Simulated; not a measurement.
# Mn2Tm6Fe, a composed functional: a self-consistent calculation at fixed positions

Program: an electronic-structure code (development build), plane waves with its own PAW datasets. The cell is a known structure type with other elements put in, at an estimated volume. It was generated, and needn't be a real material.

## Input

Lengths are in Å, energies in eV and positions fractional. Keys for the starting density, mixing and convergence are left out.

```yaml
crystal:
  lattice:
    - [7.629967, 0.0, 0.0]
    - [-3.814984, 6.60775, 0.0]
    - [0.0, 0.0, 3.925183]
  atoms:
    - { symbol: Mn, position: [0.3333, 0.6667, 0.0] }
    - { symbol: Mn, position: [0.6667, 0.3333, 0.0] }
    - { symbol: Tm, position: [0.242, 0.0, 0.0] }
    - { symbol: Tm, position: [0.758, 0.758, 0.0] }
    - { symbol: Tm, position: [0.0, 0.242, 0.0] }
    - { symbol: Tm, position: [0.597, 0.0, 0.5] }
    - { symbol: Tm, position: [0.403, 0.403, 0.5] }
    - { symbol: Tm, position: [0.0, 0.597, 0.5] }
    - { symbol: Fe, position: [0.0, 0.0, 0.5] }
kpoints:
  mp_grid: { grid: [3, 3, 5], shift: [0.0, 0.0, 0.5] }
magnetization:
  spin_polarized: false
scf:
  occupations: { method: fermi_dirac }
  lower_state_search: "off"
hamiltonian:
  pseudopotentials: { kind: paw }
  xc: { exchange: slater, correlation: pbe }
basis:
  ecutwfc: 420
```

## Result

- Free energy: -87629.1632 eV per cell, -9736.5737 eV per atom (its zero depends on the PAW datasets)
- Energy extrapolated to zero smearing: -87628.0122 eV per cell
- Valence electrons: 184
- k-points at the start of the run: 12
- Spin: not polarised

Electrons near each atom are the smooth valence density's integral over a sphere (radii in Å: Mn 1.40, Tm 1.40, Fe 1.40). The spheres may overlap, only waves up to 11 Å⁻¹ are summed, and the values aren't ionic charges.

| Atom | Electrons |
|---|---|
| Mn 1 | 14.29 |
| Mn 2 | 14.29 |
| Tm 3 | 21.06 |
| Tm 4 | 21.06 |
| Tm 5 | 21.06 |
| Tm 6 | 20.88 |
| Tm 7 | 20.88 |
| Tm 8 | 20.88 |
| Fe 9 | 15.88 |

Long-wave Fourier components of the smooth valence density, as its integral over the cell times exp(-iG·r), in electrons:

| h k l | d, Å | Re | Im |
|---|---|---|---|
| 0 1 0 | 6.608 | 10.7 | 0.00 |
| 1 0 0 | 6.608 | 10.7 | 0.00 |
| 1 -1 0 | 6.608 | 10.7 | 0.00 |
| 0 0 1 | 3.925 | 10.9 | 0.00 |
| 1 1 0 | 3.815 | -2.31 | 3.32 |
| 1 -2 0 | 3.815 | -2.31 | 3.32 |
| 2 -1 0 | 3.815 | -2.31 | -3.32 |
| 0 1 1 | 3.375 | 5.88 | 0.00 |
| 0 1 -1 | 3.375 | 5.88 | 0.00 |
| 1 0 1 | 3.375 | 5.88 | 0.00 |
| 1 0 -1 | 3.375 | 5.88 | 0.00 |
| 1 -1 1 | 3.375 | 5.86 | 0.00 |
| 1 -1 -1 | 3.375 | 5.86 | 0.00 |
| 0 2 0 | 3.304 | 12.7 | 0.00 |

This state isn't known to be the ground state.
